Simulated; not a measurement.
# LuAu2, HSE06: a self-consistent calculation at fixed positions

Program: an electronic-structure code (development build), plane waves with its own PAW datasets. The cell is a known structure type with other elements put in, at an estimated volume. It was generated, and needn't be a real material.

## Input

Lengths are in Å, energies in eV and positions fractional. Keys for the starting density, mixing and convergence are left out.

```yaml
crystal:
  lattice:
    - [0.0, 3.612931, 0.0]
    - [3.612931, 0.0, 0.0]
    - [1.806466, 1.806466, -4.392781]
  atoms:
    - { symbol: Lu, position: [0.0, 0.0, 0.0] }
    - { symbol: Au, position: [0.342, 0.342, 0.316] }
    - { symbol: Au, position: [0.658, 0.658, 0.684] }
kpoints:
  mp_grid: { grid: [3, 3, 3], shift: [0, 0, 0] }
magnetization:
  spin_polarized: false
scf:
  occupations: { method: gaussian, width: 0.0172 }
hamiltonian:
  pseudopotentials: { kind: paw }
  xc: hse06
basis:
  ecutwfc: 420
```

## Result

The hybrid ran on the mesh above. Its free energy and density were then corrected to a 5×5×4 mesh, by adding the change that a PBE run showed between the two meshes.

- Free energy: -41039.1239 eV per cell, -13679.7080 eV per atom (its zero depends on the PAW datasets)
- Valence electrons: 63
- k-points at the start of the run: 6
- Spin: not polarised

Electrons near each atom are the smooth valence density's integral over a sphere (radii in Å: Lu 1.40, Au 1.40). The spheres may overlap, only waves up to 11 Å⁻¹ are summed, and the values aren't ionic charges.

| Atom | Electrons |
|---|---|
| Lu 1 | 22.95 |
| Au 2 | 17.99 |
| Au 3 | 17.99 |

Long-wave Fourier components of the smooth valence density, as its integral over the cell times exp(-iG·r), in electrons:

| h k l | d, Å | Re | Im |
|---|---|---|---|
| 0 0 1 | 4.393 | 8.36 | 0.00 |
| 0 1 0 | 3.341 | 4.18 | 0.00 |
| 0 1 1 | 3.341 | 4.18 | 0.00 |
| 1 0 0 | 3.341 | 4.18 | 0.00 |
| 1 0 1 | 3.341 | 4.18 | 0.00 |
| 1 1 1 | 2.555 | 35.4 | 0.00 |
| 1 -1 0 | 2.555 | 35.3 | 0.00 |
| 0 1 2 | 2.275 | 31.0 | 0.00 |
| 0 1 -1 | 2.275 | 31.0 | 0.00 |
| 1 0 2 | 2.275 | 31.0 | 0.00 |
| 1 0 -1 | 2.275 | 31.0 | 0.00 |
| 1 1 0 | 2.208 | 7.25 | 0.00 |
| 1 1 2 | 2.208 | 7.25 | 0.00 |
| 1 -1 1 | 2.208 | 7.25 | 0.00 |

This state isn't known to be the ground state.
